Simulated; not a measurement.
# Pb2Mn2Rh4, a composed functional: a self-consistent calculation at fixed positions

Program: an electronic-structure code (development build), plane waves with its own PAW datasets. The cell is strained, with displaced atoms. It was generated, and needn't be a real material.

## Input

Lengths are in Å, energies in eV and positions fractional. Keys for the starting density, mixing and convergence are left out.

```yaml
crystal:
  lattice:
    - [-3.208405, 6.183175, 3.132407]
    - [3.181955, -0.005235, 3.116427]
    - [3.237267, 3.136292, -0.060548]
  atoms:
    - { symbol: Pb, position: [0.25219, 0.769113, 0.448731] }
    - { symbol: Pb, position: [0.749871, 0.223966, 0.427644] }
    - { symbol: Mn, position: [0.986723, 0.052495, 0.943411] }
    - { symbol: Mn, position: [0.515191, 0.533821, 0.006345] }
    - { symbol: Rh, position: [0.159567, 0.407348, 0.227039] }
    - { symbol: Rh, position: [0.692536, 0.88932, 0.18812] }
    - { symbol: Rh, position: [0.393591, 0.14422, 0.715798] }
    - { symbol: Rh, position: [0.900239, 0.677009, 0.750802] }
kpoints:
  mp_grid: { grid: [2, 3, 3], shift: [0, 0, 0] }
magnetization:
  spin_polarized: false
scf:
  occupations: { method: fermi_dirac }
hamiltonian:
  pseudopotentials: { kind: paw }
  xc:
    exchange: pbe
    correlation: pbe
    exx: [{ coeff: 0.31, omega: 0.554 }, { coeff: 0.122 }]
basis:
  ecutwfc: 420
```

## Result

The hybrid ran on the mesh above. Its free energy and density were then corrected to a 3×5×5 mesh, by adding the change that a PBE run showed between the two meshes.

- Free energy: -57227.4829 eV per cell, -7153.4354 eV per atom (its zero depends on the PAW datasets)
- Valence electrons: 126
- k-points at the start of the run: 10
- Spin: not polarised

Electrons near each atom are the smooth valence density's integral over a sphere (radii in Å: Pb 1.40, Mn 1.40, Rh 1.40). The spheres may overlap, only waves up to 11 Å⁻¹ are summed, and the values aren't ionic charges.

| Atom | Electrons |
|---|---|
| Pb 1 | 12.34 |
| Pb 2 | 12.54 |
| Mn 3 | 14.81 |
| Mn 4 | 14.36 |
| Rh 5 | 16.43 |
| Rh 6 | 16.75 |
| Rh 7 | 16.37 |
| Rh 8 | 16.58 |

Long-wave Fourier components of the smooth valence density, as its integral over the cell times exp(-iG·r), in electrons:

| h k l | d, Å | Re | Im |
|---|---|---|---|
| 1 0 0 | 7.274 | 3.12 | 3.40 |
| 0 1 1 | 3.844 | -3.69 | 9.63 |
| 1 0 1 | 3.809 | 2.35 | 9.74 |
| 0 1 0 | 3.793 | 3.57 | 1.26 |
| 0 0 1 | 3.711 | 9.70 | -2.48 |
| 2 0 0 | 3.637 | -2.98 | 4.43 |
| 1 -1 0 | 3.627 | 10.7 | 5.93 |
| 1 1 1 | 3.618 | 5.11 | -8.57 |
| 1 -1 -1 | 3.216 | -6.22 | 5.75 |
| 1 1 0 | 3.150 | -4.62 | 12.4 |
| 2 0 1 | 3.115 | -8.25 | 20.5 |
| 1 0 -1 | 2.961 | -0.44 | 3.84 |
| 2 -1 0 | 2.883 | -3.62 | 10.8 |
| 2 1 1 | 2.852 | -1.28 | 6.11 |

This state isn't known to be the ground state.
